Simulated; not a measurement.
# SrScTe2, r2SCAN: a self-consistent calculation at fixed positions

Program: an electronic-structure code (development build), plane waves with its own PAW datasets. The cell is a known structure type with other elements put in, at an estimated volume, with no exact symmetry. It was generated, and needn't be a real material.

## Input

Lengths are in Å, energies in eV and positions fractional. Keys for the starting density, mixing and convergence are left out.

```yaml
crystal:
  lattice:
    - [4.40298706, 0.04716723, -0.0676494]
    - [-2.16064602, 3.76539244, 0.03446231]
    - [-2.3082428, 1.24071888, 7.81685442]
  atoms:
    - { symbol: Sr, position: [0.97585, 0.00394, 0.998395] }
    - { symbol: Sc, position: [0.481545, 0.513196, 0.516941] }
    - { symbol: Te, position: [0.225432, 0.676174, 0.705561] }
    - { symbol: Te, position: [0.704681, 0.187272, 0.286366] }
kpoints:
  mp_grid: { grid: [5, 5, 3], shift: [0.0, 0.5, 0.5] }
magnetization:
  spin_polarized: false
scf:
  occupations: { method: gaussian, width: 0.0174 }
  lower_state_search: "off"
hamiltonian:
  pseudopotentials: { kind: paw }
  xc: r2scan
basis:
  ecutwfc: 500
```

## Result

- Free energy: -19690.9459 eV per cell, -4922.7365 eV per atom (its zero depends on the PAW datasets)
- Energy extrapolated to zero smearing: -19690.9453 eV per cell
- Valence electrons: 53
- k-points at the start of the run: 38
- Spin: not polarised

Electrons near each atom are the smooth valence density's integral over a sphere (radii in Å: Sr 1.40, Sc 1.40, Te 1.40). The spheres may overlap, only waves up to 11 Å⁻¹ are summed, and the values aren't ionic charges.

| Atom | Electrons |
|---|---|
| Sr 1 | 8.01 |
| Sc 2 | 9.46 |
| Te 3 | 14.32 |
| Te 4 | 14.23 |

Long-wave Fourier components of the smooth valence density, as its integral over the cell times exp(-iG·r), in electrons:

| h k l | d, Å | Re | Im |
|---|---|---|---|
| 0 0 1 | 7.780 | -8.62 | 0.92 |
| 0 0 2 | 3.890 | -6.81 | -2.50 |
| 1 0 0 | 3.774 | -3.11 | -0.30 |
| 0 1 0 | 3.739 | -2.31 | 0.15 |
| 1 -1 -1 | 3.738 | 6.21 | -3.10 |
| 1 0 -1 | 3.678 | -7.93 | -1.64 |
| 0 1 1 | 3.604 | -6.16 | -10.7 |
| 1 -1 0 | 3.560 | -8.63 | 6.92 |
| 1 -1 -2 | 3.206 | 26.8 | -0.75 |
| 0 1 -1 | 3.176 | 29.2 | 7.53 |
| 1 0 1 | 3.170 | 30.2 | 5.54 |
| 1 0 -2 | 3.006 | 8.71 | 0.29 |
| 0 1 2 | 2.943 | 7.08 | 6.24 |
| 1 -1 1 | 2.895 | 0.96 | -0.30 |

This state isn't known to be the ground state.
